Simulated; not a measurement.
# Se2ErRb, PBE with spin-orbit coupling: a self-consistent calculation at fixed positions

Program: an electronic-structure code (development build), plane waves with its own PAW datasets. The cell is strained, with displaced atoms. It was generated, and needn't be a real material.

## Input

Lengths are in Å, energies in eV and positions fractional. Keys for the starting density, mixing and convergence are left out.

```yaml
crystal:
  lattice:
    - [4.22475, -0.041241, 0.013069]
    - [-2.148091, 3.680115, -0.010877]
    - [0.048534, -2.449146, 8.206534]
  atoms:
    - { symbol: Se, position: [0.281658, 0.569345, 0.763596] }
    - { symbol: Se, position: [0.821027, 0.573651, 0.29519] }
    - { symbol: Er, position: [0.433754, 0.009624, 0.505537], spin: 3, spin_axis: [0.99995, -0.00976, 0.00309] }
    - { symbol: Rb, position: [0.028093, 0.031174, 0.974533] }
kpoints:
  mp_grid: { grid: [5, 5, 3], shift: [0.0, 0.0, 0.0] }
magnetization:
  noncollinear: true
  spin_orbit: true
scf:
  occupations: { method: fermi_dirac }
hamiltonian:
  pseudopotentials: { kind: paw_fr }
  xc: pbe
basis:
  ecutwfc: 420
```

## Result

- Free energy: -26313.0131 eV per cell, -6578.2533 eV per atom (its zero depends on the PAW datasets)
- Energy extrapolated to zero smearing: -26312.9566 eV per cell
- Valence electrons: 63
- k-points at the start of the run: 75
- Spin: spinor wavefunctions
- Total spin moment of the cell: about (1.6, 0.8, -1.6) μB

Electrons near each atom are the smooth valence density's integral over a sphere (radii in Å: Se 1.40, Er 1.40, Rb 1.40). The spheres may overlap, only waves up to 11 Å⁻¹ are summed, and the values aren't ionic charges. The spin moments are the program's own, under a smooth weight round each atom that overlaps its neighbours', so an atom can show some of a neighbour's spin and they needn't add up to the total.

| Atom | Electrons | Spin moment (x, y, z), μB |
|---|---|---|
| Se 1 | 15.03 | 0.01, 0.00, -0.01 |
| Se 2 | 15.05 | 0.01, 0.01, -0.02 |
| Er 3 | 19.75 | 1.56, 0.79, -1.47 |
| Rb 4 | 7.54 | 0.00, 0.00, 0.00 |

Long-wave Fourier components of the smooth valence density, as its integral over the cell times exp(-iG·r), in electrons:

| h k l | d, Å | Re | Im |
|---|---|---|---|
| 0 0 1 | 8.204 | -15.5 | 2.53 |
| 0 0 2 | 4.102 | -1.41 | 9.80 |
| 1 -1 0 | 3.645 | -11.8 | -7.62 |
| 0 1 -1 | 3.620 | -9.14 | -1.94 |
| 1 0 0 | 3.591 | -6.66 | -8.34 |
| 1 -1 1 | 3.541 | -4.28 | 9.08 |
| 0 1 0 | 3.505 | -0.99 | 8.53 |
| 1 0 -1 | 3.476 | -4.88 | 8.53 |
| 1 -1 -1 | 3.155 | 38.9 | 13.6 |
| 0 1 -2 | 3.148 | 40.8 | -3.79 |
| 1 0 1 | 3.131 | 37.2 | -5.27 |
| 1 -1 2 | 2.962 | -2.82 | -5.94 |
| 0 1 1 | 2.933 | -8.10 | -0.31 |
| 1 0 -2 | 2.915 | -7.34 | -8.49 |

This state isn't known to be the ground state. An open f shell has many self-consistent states, and a run often ends in a higher one.
